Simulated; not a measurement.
# KRh2P2, HSE06: a self-consistent calculation at fixed positions

Program: an electronic-structure code (development build), plane waves with its own PAW datasets. The cell is strained, with displaced atoms. It was generated, and needn't be a real material.

## Input

Lengths are in Å, energies in eV and positions fractional. Keys for the starting density, mixing and convergence are left out.

```yaml
crystal:
  lattice:
    - [-0.005957, 3.949919, 0.005487]
    - [3.954109, -0.005957, -0.003783]
    - [1.9804, 1.962809, -6.6674]
  atoms:
    - { symbol: K, position: [0.001499, 0.003614, 0.000112] }
    - { symbol: Rh, position: [0.747114, 0.236323, 0.493724], spin: 1.0 }
    - { symbol: Rh, position: [0.27468, 0.750172, 0.496357], spin: 1.0 }
    - { symbol: P, position: [0.3608, 0.378362, 0.287133] }
    - { symbol: P, position: [0.639874, 0.662405, 0.713735] }
kpoints:
  mp_grid: { grid: [3, 3, 2], shift: [0, 0, 0] }
magnetization:
  spin_polarized: true
scf:
  occupations: { method: fermi_dirac }
hamiltonian:
  pseudopotentials: { kind: paw }
  xc: hse06
basis:
  ecutwfc: 420
```

## Result

The hybrid ran on the mesh above. Its free energy and density were then corrected to a 5×5×3 mesh, by adding the change that a PBE run showed between the two meshes.

- Free energy: -15863.8585 eV per cell, -3172.7717 eV per atom (its zero depends on the PAW datasets)
- Valence electrons: 53
- k-points at the start of the run: 10
- Spin: collinear, with every site's spin moment under 0.01 μB

Electrons near each atom are the smooth valence density's integral over a sphere (radii in Å: K 1.40, Rh 1.40, P 1.39). The spheres may overlap, only waves up to 11 Å⁻¹ are summed, and the values aren't ionic charges.

| Atom | Electrons |
|---|---|
| K 1 | 7.84 |
| Rh 2 | 16.43 |
| Rh 3 | 16.43 |
| P 4 | 4.67 |
| P 5 | 4.60 |

Long-wave Fourier components of the smooth valence density, as its integral over the cell times exp(-iG·r), in electrons:

| h k l | d, Å | Re | Im |
|---|---|---|---|
| 0 0 1 | 6.668 | -24.9 | -0.96 |
| 0 1 1 | 3.793 | 1.53 | 0.17 |
| 1 0 0 | 3.790 | 0.49 | 0.11 |
| 0 1 0 | 3.789 | 3.86 | 0.32 |
| 1 0 1 | 3.784 | 5.28 | -0.13 |
| 0 0 2 | 3.334 | 24.6 | 1.45 |
| 0 1 2 | 2.957 | 9.15 | -0.37 |
| 1 0 -1 | 2.957 | 9.54 | -0.21 |
| 0 1 -1 | 2.952 | 7.10 | -0.48 |
| 1 0 2 | 2.949 | 5.72 | -0.06 |
| 1 -1 0 | 2.799 | -12.3 | 2.70 |
| 1 1 1 | 2.790 | -12.2 | -0.67 |
| 1 -1 -1 | 2.584 | 22.3 | -2.65 |
| 1 -1 1 | 2.578 | 22.2 | -1.52 |

This state isn't known to be the ground state.
